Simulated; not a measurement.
# I4F4O8, PBEsol: a self-consistent calculation at fixed positions

Program: an electronic-structure code (development build), plane waves with its own PAW datasets. The cell is a slab in vacuum. It was generated, and needn't be a real material.

## Input

Lengths are in Å, energies in eV and positions fractional. Keys for the starting density, mixing and convergence are left out.

```yaml
crystal:
  lattice:
    - [7.852948, 0.0, 0.0]
    - [0.088414, -5.63374, 0.0]
    - [0.0, 0.0, 18.69984391]
  atoms:
    - { symbol: I, position: [0.17265, 0.605626, 0.41370012] }
    - { symbol: I, position: [0.66172, 0.391139, 0.43909123] }
    - { symbol: I, position: [0.830853, 0.921227, 0.55937733] }
    - { symbol: I, position: [0.35099, 0.104577, 0.58055141] }
    - { symbol: F, position: [0.09216, 0.326425, 0.46025765] }
    - { symbol: F, position: [0.584994, 0.685718, 0.38480287] }
    - { symbol: F, position: [0.920988, 0.177328, 0.60512351] }
    - { symbol: F, position: [0.420062, 0.816653, 0.53429986] }
    - { symbol: O, position: [0.248959, 0.441915, 0.62523471] }
    - { symbol: O, position: [0.739998, 0.55254, 0.51503835] }
    - { symbol: O, position: [0.738984, 0.03974, 0.4830322] }
    - { symbol: O, position: [0.262552, 0.967394, 0.37476529] }
    - { symbol: O, position: [0.949836, 0.685869, 0.38612879] }
    - { symbol: O, position: [0.440365, 0.347313, 0.46671318] }
    - { symbol: O, position: [0.048157, 0.843785, 0.52791719] }
    - { symbol: O, position: [0.555413, 0.175189, 0.61166722] }
kpoints:
  mp_grid: { grid: [3, 3, 1], shift: [0.5, 0.0, 0.0] }
magnetization:
  spin_polarized: false
scf:
  occupations: { method: fermi_dirac }
hamiltonian:
  pseudopotentials: { kind: paw }
  xc: pbesol
basis:
  ecutwfc: 420
```

## Result

- Free energy: -37389.7758 eV per cell, -2336.8610 eV per atom (its zero depends on the PAW datasets)
- Energy extrapolated to zero smearing: -37389.6435 eV per cell
- Valence electrons: 144
- k-points at the start of the run: 5
- Spin: not polarised

Electrons near each atom are the smooth valence density's integral over a sphere (radii in Å: I 1.40, F 0.96, O 0.95). The spheres may overlap, only waves up to 11 Å⁻¹ are summed, and the values aren't ionic charges.

| Atom | Electrons |
|---|---|
| I 1 | 15.21 |
| I 2 | 15.64 |
| I 3 | 16.08 |
| I 4 | 15.50 |
| F 5 | 6.70 |
| F 6 | 6.63 |
| F 7 | 6.74 |
| F 8 | 6.71 |
| O 9 | 5.29 |
| O 10 | 5.70 |
| O 11 | 5.81 |
| O 12 | 5.26 |
| O 13 | 5.53 |
| O 14 | 5.63 |
| O 15 | 5.62 |
| O 16 | 5.68 |

Long-wave Fourier components of the smooth valence density, as the integral over the cell of the density times exp(-iG·r), in electrons:

| h k l | d, Å | Re | Im |
|---|---|---|---|
| 0 0 1 | 18.700 | -125 | -1.60 |
| 0 0 2 | 9.350 | 77.2 | 1.93 |
| 1 0 0 | 7.852 | -3.64 | -0.14 |
| 1 0 1 | 7.240 | 2.11 | -4.88 |
| 1 0 -1 | 7.240 | 4.16 | -0.42 |
| 0 0 3 | 6.233 | -22.1 | -0.64 |
| 1 0 2 | 6.013 | -0.11 | 12.2 |
| 1 0 -2 | 6.013 | -3.74 | 5.99 |
| 0 1 0 | 5.634 | 1.98 | -1.86 |
| 0 1 1 | 5.394 | 12.5 | 21.2 |
| 0 1 -1 | 5.394 | -16.6 | -17.5 |
| 1 0 3 | 4.882 | -1.47 | -16.8 |
| 1 0 -3 | 4.882 | 2.82 | -12.8 |
| 0 1 2 | 4.825 | -17.0 | -36.3 |

This state isn't known to be the ground state.
